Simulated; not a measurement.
# Ba2Mo2Au8, a composed functional: a self-consistent calculation at fixed positions

Program: an electronic-structure code (development build), plane waves with its own PAW datasets. The cell is disordered. It was generated, and needn't be a real material.

## Input

Lengths are in Å, energies in eV and positions fractional. Keys for the starting density, mixing and convergence are left out.

```yaml
crystal:
  lattice:
    - [7.32547, -0.052846, -1.333407]
    - [-0.122539, 6.439265, -1.467981]
    - [-0.550361, 1.408247, 6.893228]
  atoms:
    - { symbol: Ba, position: [0.367917, 0.985871, 0.789955] }
    - { symbol: Ba, position: [0.688153, 0.409142, 0.043946] }
    - { symbol: Mo, position: [0.786846, 0.178714, 0.493771] }
    - { symbol: Mo, position: [0.415383, 0.922854, 0.329226] }
    - { symbol: Au, position: [0.47124, 0.463035, 0.438286] }
    - { symbol: Au, position: [0.797359, 0.6412, 0.669748] }
    - { symbol: Au, position: [0.058303, 0.813329, 0.365341] }
    - { symbol: Au, position: [0.716574, 0.898835, 0.152251] }
    - { symbol: Au, position: [0.167496, 0.544733, 0.666092] }
    - { symbol: Au, position: [0.239402, 0.544986, 0.069613] }
    - { symbol: Au, position: [0.049979, 0.136071, 0.003634] }
    - { symbol: Au, position: [0.146657, 0.229436, 0.39938] }
kpoints:
  mp_grid: { grid: [3, 3, 3], shift: [0.0, 0.5, 0.5] }
magnetization:
  spin_polarized: false
scf:
  occupations: { method: fermi_dirac }
  lower_state_search: "off"
hamiltonian:
  pseudopotentials: { kind: paw }
  xc: { exchange: r2scan, correlation: pbesol }
basis:
  ecutwfc: 500
```

## Result

- Free energy: -127312.1277 eV per cell, -10609.3440 eV per atom (its zero depends on the PAW datasets)
- Energy extrapolated to zero smearing: -127311.9331 eV per cell
- Valence electrons: 200
- k-points at the start of the run: 14
- Spin: not polarised

Electrons near each atom are the smooth valence density's integral over a sphere (radii in Å: Ba 1.40, Mo 1.40, Au 1.40). The spheres may overlap, only waves up to 11 Å⁻¹ are summed, and the values aren't ionic charges.

| Atom | Electrons |
|---|---|
| Ba 1 | 7.36 |
| Ba 2 | 7.33 |
| Mo 3 | 12.10 |
| Mo 4 | 12.16 |
| Au 5 | 17.75 |
| Au 6 | 17.68 |
| Au 7 | 17.82 |
| Au 8 | 17.87 |
| Au 9 | 17.80 |
| Au 10 | 17.73 |
| Au 11 | 17.74 |
| Au 12 | 17.86 |

Long-wave Fourier components of the smooth valence density, as its integral over the cell times exp(-iG·r), in electrons:

| h k l | d, Å | Re | Im |
|---|---|---|---|
| 1 0 0 | 7.203 | 21.2 | -20.1 |
| 0 0 1 | 6.826 | -24.2 | -27.2 |
| 0 1 0 | 6.604 | -9.21 | 6.22 |
| 1 0 -1 | 5.731 | 10.1 | -4.45 |
| 1 1 0 | 4.891 | -0.19 | 11.8 |
| 1 -1 0 | 4.845 | 16.7 | 22.4 |
| 0 1 -1 | 4.790 | 14.3 | 27.0 |
| 0 1 1 | 4.704 | 9.49 | -26.7 |
| 1 0 1 | 4.427 | -2.95 | 8.64 |
| 1 1 -1 | 4.378 | -10.5 | 8.50 |
| 1 -1 -1 | 4.280 | -14.5 | 34.4 |
| 1 -1 1 | 3.687 | 12.0 | 8.44 |
| 1 1 1 | 3.668 | 1.96 | -18.0 |
| 2 0 0 | 3.602 | -21.1 | -23.4 |

This state isn't known to be the ground state.
